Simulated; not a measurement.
# SiY, r2SCAN: a self-consistent calculation at fixed positions

Program: an electronic-structure code (development build), plane waves with its own PAW datasets. The cell is a known structure type with other elements put in, at an estimated volume. It was generated, and needn't be a real material.

## Input

Lengths are in Å, energies in eV and positions fractional. Keys for the starting density, mixing and convergence are left out.

```yaml
crystal:
  lattice:
    - [3.795801, 0.0, 0.0]
    - [0.0, 3.795801, 0.0]
    - [0.0, 0.0, 3.795801]
  atoms:
    - { symbol: Si, position: [0.0, 0.0, 0.0] }
    - { symbol: "Y", position: [0.5, 0.5, 0.5] }
kpoints:
  mp_grid: { grid: [5, 5, 5], shift: [0.5, 0.5, 0.5] }
magnetization:
  spin_polarized: false
scf:
  occupations: { method: cold, width: 0.1194 }
  lower_state_search: "off"
hamiltonian:
  pseudopotentials: { kind: paw }
  xc: r2scan
basis:
  ecutwfc: 500
```

## Result

- Free energy: -4499.2278 eV per cell, -2249.6139 eV per atom (its zero depends on the PAW datasets)
- Energy extrapolated to zero smearing: -4499.2251 eV per cell
- Valence electrons: 15
- k-points at the start of the run: 10
- Spin: not polarised

Electrons near each atom are the smooth valence density's integral over a sphere (radii in Å: Si 1.40, Y 1.40). The spheres may overlap, only waves up to 11 Å⁻¹ are summed, and the values aren't ionic charges.

| Atom | Electrons |
|---|---|
| Si 1 | 2.98 |
| Y 2 | 8.68 |

Long-wave Fourier components of the smooth valence density, as its integral over the cell times exp(-iG·r), in electrons:

| h k l | d, Å | Re | Im |
|---|---|---|---|
| 0 0 1 | 3.796 | -4.66 | 0.00 |
| 0 1 0 | 3.796 | -4.66 | 0.00 |
| 1 0 0 | 3.796 | -4.66 | 0.00 |
| 0 1 1 | 2.684 | 5.18 | 0.00 |
| 0 1 -1 | 2.684 | 5.18 | 0.00 |
| 1 0 1 | 2.684 | 5.18 | 0.00 |
| 1 0 -1 | 2.684 | 5.18 | 0.00 |
| 1 1 0 | 2.684 | 5.18 | 0.00 |
| 1 -1 0 | 2.684 | 5.18 | 0.00 |
| 1 1 1 | 2.192 | -3.36 | 0.00 |
| 1 1 -1 | 2.192 | -3.36 | 0.00 |
| 1 -1 1 | 2.192 | -3.36 | 0.00 |
| 1 -1 -1 | 2.192 | -3.36 | 0.00 |
| 0 0 2 | 1.898 | 2.48 | 0.00 |

This state isn't known to be the ground state.
